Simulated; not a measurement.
# Bi4Fe4O12, PBE +U: a self-consistent calculation at fixed positions

Program: an electronic-structure code (development build), plane waves with its own PAW datasets. The cell matches entry 2102917 of the Crystallography Open Database, at 0.978 times its volume per atom.

## Input

Lengths are in Å, energies in eV and positions fractional. Keys for the starting density, mixing and convergence are left out.

```yaml
crystal:
  lattice:
    - [2.7848417, -1.60781908, 9.24468426]
    - [-2.7848417, 1.607829, 4.62234213]
    - [2.7848417, 4.82347709, 0.0]
  atoms:
    - { symbol: Bi, position: [0.0, 0.0, 0.0] }
    - { symbol: Bi, position: [0.5, 0.0, 0.5] }
    - { symbol: Bi, position: [0.0, 0.5, 0.5] }
    - { symbol: Bi, position: [0.5, 0.5, 0.0] }
    - { symbol: Fe, position: [0.22236, 0.22236, 0.0] }
    - { symbol: Fe, position: [0.72236, 0.22236, 0.5] }
    - { symbol: Fe, position: [0.22236, 0.72236, 0.5] }
    - { symbol: Fe, position: [0.72236, 0.72236, 0.0] }
    - { symbol: O, position: [0.17039, 0.52224, 0.23285] }
    - { symbol: O, position: [0.67039, 0.52224, 0.73285] }
    - { symbol: O, position: [0.22989, 0.40324, 0.70765] }
    - { symbol: O, position: [0.72989, 0.40324, 0.20765] }
    - { symbol: O, position: [0.46274, 0.93754, 0.0595] }
    - { symbol: O, position: [0.96274, 0.93754, 0.5595] }
    - { symbol: O, position: [0.17039, 0.02224, 0.26715] }
    - { symbol: O, position: [0.67039, 0.02224, 0.76715] }
    - { symbol: O, position: [0.22989, 0.90324, 0.79235] }
    - { symbol: O, position: [0.72989, 0.90324, 0.29235] }
    - { symbol: O, position: [0.46274, 0.43754, 0.4405] }
    - { symbol: O, position: [0.96274, 0.43754, 0.9405] }
kpoints:
  mp_grid: { grid: [3, 4, 3], shift: [0.0, 0.0, 0.0] }
magnetization:
  spin_polarized: true
scf:
  occupations: { method: gaussian, width: 0.0236 }
hamiltonian:
  pseudopotentials: { kind: paw }
  xc: pbe
  hubbard: { projectors: atomic, sites: [{ species: Fe, l: d, u_eff: 2.09 }] }
basis:
  ecutwfc: 420
```

## Result

- Free energy: -74307.5120 eV per cell, -3715.3756 eV per atom (its zero depends on the PAW datasets)
- Energy extrapolated to zero smearing: -74307.5120 eV per cell
- Valence electrons: 196
- k-points at the start of the run: 19 (the crystal's symmetry wasn't imposed)
- Spin: collinear
- Total spin moment of the cell: about 0.0 μB

Electrons near each atom are the smooth valence density's integral over a sphere (radii in Å: Bi 1.40, Fe 1.40, O 0.95). The spheres may overlap, only waves up to 11 Å⁻¹ are summed, and the values aren't ionic charges. The spin moments are the program's own, from other spheres that don't overlap.

| Atom | Electrons | Spin moment, μB |
|---|---|---|
| Bi 1 | 12.63 | 0.00 |
| Bi 2 | 12.63 | 0.00 |
| Bi 3 | 12.63 | 0.00 |
| Bi 4 | 12.63 | 0.00 |
| Fe 5 | 15.93 | 3.63 |
| Fe 6 | 15.93 | 3.63 |
| Fe 7 | 15.93 | -3.63 |
| Fe 8 | 15.93 | -3.63 |
| O 9 | 5.68 | 0.06 |
| O 10 | 5.68 | 0.06 |
| O 11 | 5.68 | 0.06 |
| O 12 | 5.68 | 0.06 |
| O 13 | 5.68 | 0.06 |
| O 14 | 5.68 | 0.06 |
| O 15 | 5.68 | -0.06 |
| O 16 | 5.68 | -0.06 |
| O 17 | 5.68 | -0.06 |
| O 18 | 5.68 | -0.06 |
| O 19 | 5.68 | -0.06 |
| O 20 | 5.68 | -0.06 |

Long-wave Fourier components of the smooth valence density, as its integral over the cell times exp(-iG·r), in electrons:

| h k l | d, Å | Re | Im |
|---|---|---|---|
| 1 1 -1 | 3.960 | -20.9 | -30.4 |
| 2 0 0 | 3.960 | -20.9 | -30.4 |
| 1 1 1 | 3.960 | -20.9 | -30.4 |
| 3 1 1 | 2.815 | 53.1 | 15.8 |
| 2 2 0 | 2.815 | 53.1 | 15.8 |
| 3 1 -1 | 2.815 | 53.1 | 15.8 |
| 1 -1 1 | 2.785 | 52.9 | 0.00 |
| 0 0 2 | 2.785 | 52.9 | 0.00 |
| 1 -1 -1 | 2.785 | 52.9 | 0.00 |
| 1 2 -1 | 2.385 | 16.0 | -13.6 |
| 3 0 1 | 2.385 | -16.0 | 13.6 |
| 2 1 2 | 2.385 | 16.0 | -13.6 |
| 1 2 1 | 2.385 | -16.0 | 13.6 |
| 2 1 -2 | 2.385 | -16.0 | 13.6 |

This state isn't known to be the ground state.
